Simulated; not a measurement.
# PuCs2Cl6, r2SCAN: a self-consistent calculation at fixed positions

Program: an electronic-structure code (development build), plane waves with its own PAW datasets. The cell is a known structure type with other elements put in, at an estimated volume. It was generated, and needn't be a real material.

## Input

Lengths are in Å, energies in eV and positions fractional. Keys for the starting density, mixing and convergence are left out.

```yaml
crystal:
  lattice:
    - [0.0, 5.47831594, 5.47831594]
    - [5.47831594, 0.0, 5.47831594]
    - [5.47831594, 5.47831594, 0.0]
  atoms:
    - { symbol: Pu, position: [0.0, 0.0, 0.0], spin: 4.0 }
    - { symbol: Cs, position: [0.25, 0.25, 0.25] }
    - { symbol: Cs, position: [0.75, 0.75, 0.75] }
    - { symbol: Cl, position: [0.75981379, 0.24018621, 0.24018621] }
    - { symbol: Cl, position: [0.24018621, 0.75981379, 0.75981379] }
    - { symbol: Cl, position: [0.24018621, 0.75981379, 0.24018621] }
    - { symbol: Cl, position: [0.75981379, 0.24018621, 0.75981379] }
    - { symbol: Cl, position: [0.24018621, 0.24018621, 0.75981379] }
    - { symbol: Cl, position: [0.75981379, 0.75981379, 0.24018621] }
kpoints:
  mp_grid: { grid: [3, 3, 3], shift: [0.0, 0.0, 0.0] }
magnetization:
  spin_polarized: true
scf:
  occupations: { method: fermi_dirac, width: 0.049 }
hamiltonian:
  pseudopotentials: { kind: paw }
  xc: r2scan
basis:
  ecutwfc: 500
```

## Result

- Free energy: -32971.9993 eV per cell, -3663.5555 eV per atom (its zero depends on the PAW datasets)
- Energy extrapolated to zero smearing: -32971.9993 eV per cell
- Valence electrons: 76
- k-points at the start of the run: 14 (the crystal's symmetry wasn't imposed)
- Spin: collinear
- Total spin moment of the cell: about 4.0 μB

Electrons near each atom are the smooth valence density's integral over a sphere (radii in Å: Pu 1.40, Cs 1.40, Cl 1.28). The spheres may overlap, only waves up to 11 Å⁻¹ are summed, and the values aren't ionic charges. The spin moments are the program's own, from other spheres that don't overlap.

| Atom | Electrons | Spin moment, μB |
|---|---|---|
| Pu 1 | 13.08 | 3.90 |
| Cs 2 | 6.66 | 0.00 |
| Cs 3 | 6.66 | 0.00 |
| Cl 4 | 6.22 | -0.03 |
| Cl 5 | 6.22 | -0.03 |
| Cl 6 | 6.22 | -0.03 |
| Cl 7 | 6.22 | -0.03 |
| Cl 8 | 6.22 | -0.03 |
| Cl 9 | 6.22 | -0.03 |

Long-wave Fourier components of the smooth valence density, as the integral over the cell of the density times exp(-iG·r), in electrons:

| h k l | d, Å | Re | Im |
|---|---|---|---|
| 0 0 1 | 6.326 | 15.1 | 0.00 |
| 0 1 0 | 6.326 | 15.1 | 0.00 |
| 1 0 0 | 6.326 | 15.1 | 0.00 |
| 1 1 1 | 6.326 | 15.1 | 0.00 |
| 0 1 1 | 5.478 | 11.5 | 0.00 |
| 1 0 1 | 5.478 | 11.5 | 0.00 |
| 1 1 0 | 5.478 | 11.5 | 0.00 |
| 0 1 -1 | 3.874 | 9.26 | 0.00 |
| 1 0 -1 | 3.874 | 9.25 | 0.00 |
| 1 1 2 | 3.874 | 9.25 | 0.00 |
| 1 2 1 | 3.874 | 9.26 | 0.00 |
| 1 -1 0 | 3.874 | 9.26 | 0.00 |
| 2 1 1 | 3.874 | 9.25 | 0.00 |
| 0 1 2 | 3.304 | 7.69 | 0.00 |

This state isn't known to be the ground state. An open f shell has many self-consistent states, and a run often ends in a higher one.
